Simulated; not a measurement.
# NCH5, HSE06: a self-consistent calculation at fixed positions

Program: an electronic-structure code (development build), plane waves with its own PAW datasets. The system is an isolated atom, molecule or cluster in a periodic box.

## Input

Lengths are in Å, energies in eV and positions fractional. Keys for the starting density, mixing and convergence are left out.

```yaml
crystal:
  lattice:
    - [13.775439, 0.0, 0.0]
    - [0.0, 14.300412, 0.0]
    - [0.0, 0.0, 14.24349]
  atoms:
    - { symbol: "N", position: [0.429168353, 0.467587722, 0.524154015] }
    - { symbol: C, position: [0.510936161, 0.523178686, 0.483895924] }
    - { symbol: H, position: [0.424399922, 0.408820068, 0.487460684] }
    - { symbol: H, position: [0.452215161, 0.448829475, 0.589546136] }
    - { symbol: H, position: [0.516078996, 0.501368692, 0.410453864] }
    - { symbol: H, position: [0.575600078, 0.496183072, 0.516862107] }
    - { symbol: H, position: [0.498510023, 0.591179932, 0.486860536] }
kpoints:
  mp_grid: { grid: [1, 1, 1], shift: [0, 0, 0] }
magnetization:
  spin_polarized: false
scf:
  occupations: { method: fermi_dirac }
hamiltonian:
  pseudopotentials: { kind: paw }
  xc: hse06
basis:
  ecutwfc: 420
```

## Result

- Free energy: -715.1635 eV per cell, -102.1662 eV per atom (its zero depends on the PAW datasets)
- Valence electrons: 14
- k-points at the start of the run: 1
- Spin: not polarised

Electrons near each atom are the smooth valence density's integral over a sphere (radii in Å: N 1.02, C 1.06, H 0.66). The spheres may overlap, only waves up to 11 Å⁻¹ are summed, and the values aren't ionic charges.

| Atom | Electrons |
|---|---|
| N 1 | 5.47 |
| C 2 | 4.78 |
| H 3 | 1.02 |
| H 4 | 0.97 |
| H 5 | 0.88 |
| H 6 | 0.91 |
| H 7 | 1.02 |

Long-wave Fourier components of the smooth valence density, as its integral over the cell times exp(-iG·r), in electrons:

| h k l | d, Å | Re | Im |
|---|---|---|---|
| 0 1 0 | 14.300 | -13.2 | -0.69 |
| 0 0 1 | 14.243 | -13.4 | 0.30 |
| 1 0 0 | 13.775 | -12.9 | -2.14 |
| 0 1 1 | 10.092 | 13.0 | 0.35 |
| 0 1 -1 | 10.092 | 12.3 | 0.92 |
| 1 1 0 | 9.921 | 11.4 | 2.51 |
| 1 -1 0 | 9.921 | 12.9 | 1.48 |
| 1 0 1 | 9.902 | 12.8 | 1.86 |
| 1 0 -1 | 9.902 | 11.8 | 2.25 |
| 1 1 1 | 8.141 | -11.7 | -2.29 |
| 1 1 -1 | 8.141 | -10.1 | -2.47 |
| 1 -1 1 | 8.141 | -12.5 | -1.18 |
| 1 -1 -1 | 8.141 | -12.2 | -1.71 |
| 0 2 0 | 7.150 | 11.2 | 1.27 |

This state isn't known to be the ground state.
